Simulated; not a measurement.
# O4AsBPbHg, a composed functional: a self-consistent calculation at fixed positions

Program: an electronic-structure code (development build), plane waves with its own PAW datasets. The cell is a stack of two films. It was generated, and needn't be a real material.

## Input

Lengths are in Å, energies in eV and positions fractional. Keys for the starting density, mixing and convergence are left out.

```yaml
crystal:
  lattice:
    - [4.501058, 0.073069, -0.008637]
    - [2.315492, 3.922244, 0.006544]
    - [-0.015748, 0.022277, 8.231499]
  atoms:
    - { symbol: O, position: [0.533371, 0.609895, 0.391984] }
    - { symbol: O, position: [0.594368, 0.722172, 0.068033] }
    - { symbol: O, position: [0.387364, 0.279692, 0.139934] }
    - { symbol: O, position: [0.945566, 0.925996, 0.222465] }
    - { symbol: As, position: [0.36874, 0.644157, 0.203887] }
    - { symbol: B, position: [0.692468, 0.980185, 0.091628] }
    - { symbol: Pb, position: [0.417476, 0.766946, 0.872982] }
    - { symbol: Hg, position: [0.7383, 0.115275, 0.650412] }
kpoints:
  mp_grid: { grid: [5, 5, 3], shift: [0.0, 0.0, 0.5] }
magnetization:
  spin_polarized: false
scf:
  occupations: { method: fermi_dirac, width: 0.1241 }
  lower_state_search: "off"
hamiltonian:
  pseudopotentials: { kind: paw }
  xc: { exchange: { rpw86: 0.21, rpbe: 0.79 }, correlation: lyp }
basis:
  ecutwfc: 420
```

## Result

- Free energy: -33047.6000 eV per cell, -4130.9500 eV per atom (its zero depends on the PAW datasets)
- Energy extrapolated to zero smearing: -33047.5519 eV per cell
- Valence electrons: 76
- k-points at the start of the run: 38
- Spin: not polarised

Electrons near each atom are the smooth valence density's integral over a sphere (radii in Å: O 0.95, As 1.40, B 1.15, Pb 1.40, Hg 1.40). The spheres may overlap, only waves up to 11 Å⁻¹ are summed, and the values aren't ionic charges.

| Atom | Electrons |
|---|---|
| O 1 | 5.68 |
| O 2 | 6.25 |
| O 3 | 5.99 |
| O 4 | 5.93 |
| As 5 | 16.98 |
| B 6 | 4.58 |
| Pb 7 | 12.63 |
| Hg 8 | 18.49 |

Long-wave Fourier components of the smooth valence density, as its integral over the cell times exp(-iG·r), in electrons:

| h k l | d, Å | Re | Im |
|---|---|---|---|
| 0 0 1 | 8.231 | 9.26 | -6.79 |
| 0 0 2 | 4.116 | -15.3 | -18.2 |
| 1 1 0 | 3.950 | 25.6 | 3.52 |
| 0 1 0 | 3.884 | 5.75 | 13.9 |
| 1 0 0 | 3.839 | -25.3 | 5.90 |
| 1 1 -1 | 3.562 | -4.05 | -5.81 |
| 1 1 1 | 3.560 | -6.38 | -11.7 |
| 0 1 1 | 3.520 | 8.24 | 27.1 |
| 0 1 -1 | 3.505 | -15.6 | -0.80 |
| 1 0 -1 | 3.487 | 5.68 | -16.2 |
| 1 0 1 | 3.471 | -22.4 | -8.15 |
| 1 1 -2 | 2.851 | -34.6 | -4.91 |
| 1 1 2 | 2.849 | 7.48 | -12.2 |
| 0 1 2 | 2.833 | -15.4 | -10.1 |

This state isn't known to be the ground state.
